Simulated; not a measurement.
# Ba2Zn2S2O2, PBE: a self-consistent calculation at fixed positions

Program: an electronic-structure code (development build), plane waves with its own PAW datasets. The cell is strained, with displaced atoms. It was generated, and needn't be a real material.

## Input

Lengths are in Å, energies in eV and positions fractional. Keys for the starting density, mixing and convergence are left out.

```yaml
crystal:
  lattice:
    - [3.918817, 0.019774, 0.018144]
    - [1.927331, -6.361824, 0.020201]
    - [-0.028016, 0.010593, -6.026815]
  atoms:
    - { symbol: Ba, position: [0.313038, 0.222242, 0.736341] }
    - { symbol: Ba, position: [0.609855, 0.79335, 0.252682] }
    - { symbol: Zn, position: [0.121315, 0.793669, 0.740178] }
    - { symbol: Zn, position: [0.933311, 0.207878, 0.276647] }
    - { symbol: S, position: [0.705126, 0.635086, 0.776567] }
    - { symbol: S, position: [0.282584, 0.388462, 0.260645] }
    - { symbol: O, position: [0.029868, 0.996898, 0.995342] }
    - { symbol: O, position: [0.003101, 0.968984, 0.505695] }
kpoints:
  mp_grid: { grid: [5, 3, 3], shift: [0.0, 0.5, 0.0] }
magnetization:
  spin_polarized: false
scf:
  occupations: { method: fermi_dirac, width: 0.0123 }
  lower_state_search: "off"
hamiltonian:
  pseudopotentials: { kind: paw }
  xc: pbe
basis:
  ecutwfc: 420
```

## Result

- Free energy: -21484.3478 eV per cell, -2685.5435 eV per atom (its zero depends on the PAW datasets)
- Energy extrapolated to zero smearing: -21484.3478 eV per cell
- Valence electrons: 68
- k-points at the start of the run: 23
- Spin: not polarised

Electrons near each atom are the smooth valence density's integral over a sphere (radii in Å: Ba 1.40, Zn 1.40, S 1.32, O 0.95). The spheres may overlap, only waves up to 11 Å⁻¹ are summed, and the values aren't ionic charges.

| Atom | Electrons |
|---|---|
| Ba 1 | 7.42 |
| Ba 2 | 7.43 |
| Zn 3 | 12.19 |
| Zn 4 | 11.66 |
| S 5 | 5.54 |
| S 6 | 5.54 |
| O 7 | 5.62 |
| O 8 | 5.71 |

Long-wave Fourier components of the smooth valence density, as the integral over the cell of the density times exp(-iG·r), in electrons:

| h k l | d, Å | Re | Im |
|---|---|---|---|
| 0 1 0 | 6.371 | 13.2 | 1.63 |
| 0 0 1 | 6.027 | -2.65 | 0.44 |
| 0 1 -1 | 4.386 | 12.7 | 0.82 |
| 0 1 1 | 4.370 | -14.3 | 1.50 |
| 1 0 0 | 3.756 | 18.0 | -5.16 |
| 1 1 0 | 3.735 | 11.5 | -4.05 |
| 1 0 -1 | 3.199 | -11.4 | -0.06 |
| 1 1 -1 | 3.189 | 7.82 | -3.05 |
| 0 2 0 | 3.186 | -12.5 | 2.79 |
| 1 0 1 | 3.176 | 7.95 | -0.06 |
| 1 1 1 | 3.161 | -10.1 | 0.23 |
| 0 0 2 | 3.013 | -19.2 | 2.46 |
| 1 -1 0 | 2.895 | 11.9 | 0.68 |
| 1 2 0 | 2.866 | 7.60 | 1.89 |

This state isn't known to be the ground state.
